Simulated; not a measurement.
# MoFeAl2B2, PBE: a self-consistent calculation at fixed positions

Program: an electronic-structure code (development build), plane waves with its own PAW datasets. The cell is a crystal's, with a point defect. It was generated, and needn't be a real material.

## Input

Lengths are in Å, energies in eV and positions fractional. Keys for the starting density, mixing and convergence are left out.

```yaml
crystal:
  lattice:
    - [3.18348, -0.008561, -0.005072]
    - [1.61037, -6.951883, -0.000925]
    - [0.004905, 0.000716, -3.130692]
  atoms:
    - { symbol: Mo, position: [0.406713, 0.176434, 0.752821] }
    - { symbol: Fe, position: [0.596367, 0.827957, 0.223236] }
    - { symbol: Al, position: [0.200272, 0.606983, 0.746678] }
    - { symbol: Al, position: [0.79748, 0.39655, 0.254153] }
    - { symbol: B, position: [0.963173, 0.065692, 0.254112] }
    - { symbol: B, position: [0.022263, 0.931098, 0.758862] }
kpoints:
  mp_grid: { grid: [6, 3, 6], shift: [0.5, 0.0, 0.5] }
magnetization:
  spin_polarized: false
scf:
  occupations: { method: fermi_dirac }
  lower_state_search: "off"
hamiltonian:
  pseudopotentials: { kind: paw }
  xc: pbe
basis:
  ecutwfc: 420
```

## Result

- Free energy: -10824.8754 eV per cell, -1804.1459 eV per atom (its zero depends on the PAW datasets)
- Energy extrapolated to zero smearing: -10824.8140 eV per cell
- Valence electrons: 42
- k-points at the start of the run: 54
- Spin: not polarised

Electrons near each atom are the smooth valence density's integral over a sphere (radii in Å: Mo 1.40, Fe 1.40, Al 1.40, B 1.15). The spheres may overlap, only waves up to 11 Å⁻¹ are summed, and the values aren't ionic charges.

| Atom | Electrons |
|---|---|
| Mo 1 | 12.97 |
| Fe 2 | 15.91 |
| Al 3 | 2.34 |
| Al 4 | 2.50 |
| B 5 | 3.21 |
| B 6 | 3.12 |

Long-wave Fourier components of the smooth valence density, as its integral over the cell times exp(-iG·r), in electrons:

| h k l | d, Å | Re | Im |
|---|---|---|---|
| 0 1 0 | 6.947 | 13.7 | 2.16 |
| 0 2 0 | 3.474 | -9.64 | 3.25 |
| 0 0 1 | 3.131 | 2.15 | -3.52 |
| 1 1 0 | 3.107 | -14.1 | -1.19 |
| 1 0 0 | 3.099 | -13.1 | 2.38 |
| 0 1 -1 | 2.855 | -13.7 | 3.51 |
| 0 1 1 | 2.854 | 15.7 | -0.31 |
| 1 2 0 | 2.630 | 1.58 | -3.82 |
| 1 -1 0 | 2.617 | 3.47 | 3.98 |
| 0 2 -1 | 2.326 | -12.0 | -0.61 |
| 0 2 1 | 2.325 | 10.1 | 3.25 |
| 0 3 0 | 2.316 | -14.4 | -0.01 |
| 1 1 1 | 2.208 | -8.40 | 2.92 |
| 1 0 1 | 2.206 | 6.85 | 3.97 |

This state isn't known to be the ground state.
